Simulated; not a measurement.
# S4HgIn2, PBEsol: a self-consistent calculation at fixed positions

Program: an electronic-structure code (development build), plane waves with its own PAW datasets. The cell is a known structure type with other elements put in, at an estimated volume. It was generated, and needn't be a real material.

## Input

Lengths are in Å, energies in eV and positions fractional. Keys for the starting density, mixing and convergence are left out.

```yaml
crystal:
  lattice:
    - [0.0, 5.559236, 0.0]
    - [5.559236, 0.0, 0.0]
    - [2.779618, 2.779618, -5.690405]
  atoms:
    - { symbol: S, position: [0.367, 0.407, 0.726] }
    - { symbol: S, position: [0.593, 0.093, 0.274] }
    - { symbol: S, position: [0.907, 0.867, 0.726] }
    - { symbol: S, position: [0.133, 0.633, 0.274] }
    - { symbol: Hg, position: [0.0, 0.0, 0.0] }
    - { symbol: In, position: [0.75, 0.25, 0.5] }
    - { symbol: In, position: [0.5, 0.5, 0.0] }
kpoints:
  mp_grid: { grid: [4, 4, 3], shift: [0.5, 0.5, 0.5] }
magnetization:
  spin_polarized: false
scf:
  occupations: { method: fermi_dirac }
  lower_state_search: "off"
hamiltonian:
  pseudopotentials: { kind: paw }
  xc: pbesol
basis:
  ecutwfc: 420
```

## Result

- Free energy: -28261.6010 eV per cell, -4037.3716 eV per atom (its zero depends on the PAW datasets)
- Energy extrapolated to zero smearing: -28261.6009 eV per cell
- Valence electrons: 70
- k-points at the start of the run: 24
- Spin: not polarised

Electrons near each atom are the smooth valence density's integral over a sphere (radii in Å: S 1.32, Hg 1.40, In 1.40). The spheres may overlap, only waves up to 11 Å⁻¹ are summed, and the values aren't ionic charges.

| Atom | Electrons |
|---|---|
| S 1 | 5.29 |
| S 2 | 5.29 |
| S 3 | 5.29 |
| S 4 | 5.29 |
| Hg 5 | 18.67 |
| In 6 | 11.54 |
| In 7 | 11.49 |

Long-wave Fourier components of the smooth valence density, as the integral over the cell of the density times exp(-iG·r), in electrons:

| h k l | d, Å | Re | Im |
|---|---|---|---|
| 0 0 1 | 5.690 | 14.3 | 0.00 |
| 0 1 0 | 4.995 | 6.30 | -8.50 |
| 0 1 1 | 4.995 | 6.30 | 8.50 |
| 1 0 0 | 4.995 | 6.30 | 8.50 |
| 1 0 1 | 4.995 | 6.30 | -8.50 |
| 1 1 1 | 3.931 | 14.6 | 0.00 |
| 1 -1 0 | 3.931 | 14.6 | 0.00 |
| 1 1 0 | 3.234 | 29.3 | 11.6 |
| 1 1 2 | 3.234 | 29.3 | -11.6 |
| 1 -1 1 | 3.234 | 29.3 | 11.5 |
| 1 -1 -1 | 3.234 | 29.3 | -11.5 |
| 0 1 2 | 3.134 | 5.17 | -8.41 |
| 0 1 -1 | 3.134 | 5.17 | 8.41 |
| 1 0 2 | 3.134 | 5.17 | 8.41 |

This state isn't known to be the ground state.
